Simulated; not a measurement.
# Ag2P2Br6, HSE06: a self-consistent calculation at fixed positions

Program: an electronic-structure code (development build), plane waves with its own PAW datasets. The cell is a known structure type with other elements put in, at an estimated volume. It was generated, and needn't be a real material.

## Input

Lengths are in Å, energies in eV and positions fractional. Keys for the starting density, mixing and convergence are left out.

```yaml
crystal:
  lattice:
    - [3.368088, 5.833697, 0.0]
    - [-3.368088, 5.833697, 0.0]
    - [-3.368088, 1.944562, 7.031284]
  atoms:
    - { symbol: Ag, position: [0.3291, 0.3418, 0.9873] }
    - { symbol: Ag, position: [0.67128, 0.65744, 0.01394] }
    - { symbol: P, position: [0.0567, 0.8866, 0.17] }
    - { symbol: P, position: [0.9424, 0.1152, 0.8271] }
    - { symbol: Br, position: [0.7651, 0.1362, 0.2603] }
    - { symbol: Br, position: [0.0987, 0.5048, 0.2603] }
    - { symbol: Br, position: [0.3965, 0.8384, 0.2603] }
    - { symbol: Br, position: [0.2303, 0.8648, 0.7413] }
    - { symbol: Br, position: [0.9049, 0.489, 0.7413] }
    - { symbol: Br, position: [0.6061, 0.1636, 0.7413] }
kpoints:
  mp_grid: { grid: [2, 2, 2], shift: [0, 0, 0] }
magnetization:
  spin_polarized: false
scf:
  occupations: { method: fermi_dirac }
hamiltonian:
  pseudopotentials: { kind: paw }
  xc: hse06
basis:
  ecutwfc: 420
```

## Result

The hybrid ran on the mesh above. Its free energy and density were then corrected to a 3×4×3 mesh, by adding the change that a PBE run showed between the two meshes.

- Free energy: -33407.6807 eV per cell, -3340.7681 eV per atom (its zero depends on the PAW datasets)
- Valence electrons: 90
- k-points at the start of the run: 8
- Spin: not polarised

Electrons near each atom are the smooth valence density's integral over a sphere (radii in Å: Ag 1.40, P 1.39, Br 1.40). The spheres may overlap, only waves up to 11 Å⁻¹ are summed, and the values aren't ionic charges.

| Atom | Electrons |
|---|---|
| Ag 1 | 17.85 |
| Ag 2 | 17.84 |
| P 3 | 4.87 |
| P 4 | 4.99 |
| Br 5 | 6.20 |
| Br 6 | 6.20 |
| Br 7 | 6.20 |
| Br 8 | 6.22 |
| Br 9 | 6.22 |
| Br 10 | 6.22 |

Long-wave Fourier components of the smooth valence density, as its integral over the cell times exp(-iG·r), in electrons:

| h k l | d, Å | Re | Im |
|---|---|---|---|
| 0 0 1 | 7.031 | 36.4 | -0.09 |
| 0 1 1 | 5.623 | -7.64 | 0.03 |
| 1 0 0 | 5.623 | -7.65 | 0.02 |
| 1 1 0 | 5.623 | -7.65 | -0.02 |
| 0 1 0 | 5.105 | -10.9 | -0.33 |
| 1 0 -1 | 5.105 | -10.9 | -0.34 |
| 1 1 1 | 5.105 | -10.9 | 0.34 |
| 1 1 -1 | 3.912 | -12.8 | -0.30 |
| 0 1 2 | 3.912 | -12.8 | 0.30 |
| 1 0 1 | 3.912 | -12.8 | 0.30 |
| 0 0 2 | 3.516 | 3.42 | -0.03 |
| 0 1 -1 | 3.418 | -19.1 | -0.09 |
| 1 0 -2 | 3.418 | -19.1 | -0.09 |
| 1 1 2 | 3.418 | -19.1 | 0.09 |

This state isn't known to be the ground state.
